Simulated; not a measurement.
# Sc2Ca2Si2O10, PBE: a self-consistent calculation at fixed positions

Program: an electronic-structure code (development build), plane waves with its own PAW datasets. The cell is a known structure type with other elements put in, then strained and with its atoms displaced. It was generated, and needn't be a real material.

## Input

Lengths are in Å, energies in eV and positions fractional. Keys for the starting density, mixing and convergence are left out.

```yaml
crystal:
  lattice:
    - [-7.070527, 0.007068, 0.189162]
    - [-1.399908, -4.645183, 3.119482]
    - [-1.408661, 4.577857, 3.017829]
  atoms:
    - { symbol: Sc, position: [0.508571, 0.497097, 0.50504] }
    - { symbol: Sc, position: [0.995952, 0.478647, 0.505302] }
    - { symbol: Ca, position: [0.761319, 0.830535, 0.160665] }
    - { symbol: Ca, position: [0.218519, 0.180097, 0.86236] }
    - { symbol: Si, position: [0.257119, 0.807909, 0.180358] }
    - { symbol: Si, position: [0.747753, 0.182657, 0.841787] }
    - { symbol: O, position: [0.234959, 0.42934, 0.581803] }
    - { symbol: O, position: [0.769744, 0.555147, 0.417638] }
    - { symbol: O, position: [0.084047, 0.128199, 0.24086] }
    - { symbol: O, position: [0.415324, 0.723188, 0.877716] }
    - { symbol: O, position: [0.895715, 0.880327, 0.771652] }
    - { symbol: O, position: [0.58794, 0.240897, 0.096789] }
    - { symbol: O, position: [0.62806, 0.17218, 0.594774] }
    - { symbol: O, position: [0.872753, 0.394427, 0.819253] }
    - { symbol: O, position: [0.377988, 0.804622, 0.402054] }
    - { symbol: O, position: [0.111077, 0.598137, 0.195015] }
kpoints:
  mp_grid: { grid: [3, 4, 4], shift: [0.5, 0.5, 0.5] }
magnetization:
  spin_polarized: false
scf:
  occupations: { method: fermi_dirac }
  lower_state_search: "off"
hamiltonian:
  pseudopotentials: { kind: paw }
  xc: pbe
basis:
  ecutwfc: 420
```

## Result

- Free energy: -14868.6382 eV per cell, -929.2899 eV per atom (its zero depends on the PAW datasets)
- Energy extrapolated to zero smearing: -14868.4544 eV per cell
- Valence electrons: 110
- k-points at the start of the run: 24
- Spin: not polarised

Electrons near each atom are the smooth valence density's integral over a sphere (radii in Å: Sc 1.40, Ca 1.40, Si 1.40, O 0.95). The spheres may overlap, only waves up to 11 Å⁻¹ are summed, and the values aren't ionic charges.

| Atom | Electrons |
|---|---|
| Sc 1 | 10.43 |
| Sc 2 | 11.19 |
| Ca 3 | 8.48 |
| Ca 4 | 8.49 |
| Si 5 | 5.81 |
| Si 6 | 7.20 |
| O 7 | 5.66 |
| O 8 | 5.74 |
| O 9 | 5.76 |
| O 10 | 5.85 |
| O 11 | 5.78 |
| O 12 | 5.95 |
| O 13 | 5.69 |
| O 14 | 5.81 |
| O 15 | 5.76 |
| O 16 | 5.72 |

Long-wave Fourier components of the smooth valence density, as its integral over the cell times exp(-iG·r), in electrons:

| h k l | d, Å | Re | Im |
|---|---|---|---|
| 1 0 0 | 6.350 | 3.32 | 2.18 |
| 0 1 0 | 5.117 | -15.8 | -2.18 |
| 0 0 1 | 5.012 | -10.8 | 0.11 |
| 1 1 0 | 4.970 | -3.37 | -1.34 |
| 1 0 1 | 4.919 | 2.93 | -0.92 |
| 0 1 -1 | 4.611 | 10.1 | 0.66 |
| 1 -1 1 | 3.751 | 1.75 | 0.46 |
| 1 1 -1 | 3.711 | 0.24 | 0.34 |
| 1 -1 0 | 3.420 | -1.76 | 3.33 |
| 1 0 -1 | 3.373 | 2.51 | 0.51 |
| 1 1 1 | 3.371 | -0.12 | 2.83 |
| 2 1 0 | 3.290 | -30.8 | -2.10 |
| 2 0 1 | 3.289 | -23.1 | -1.12 |
| 2 0 0 | 3.175 | -0.90 | -1.08 |

This state isn't known to be the ground state.
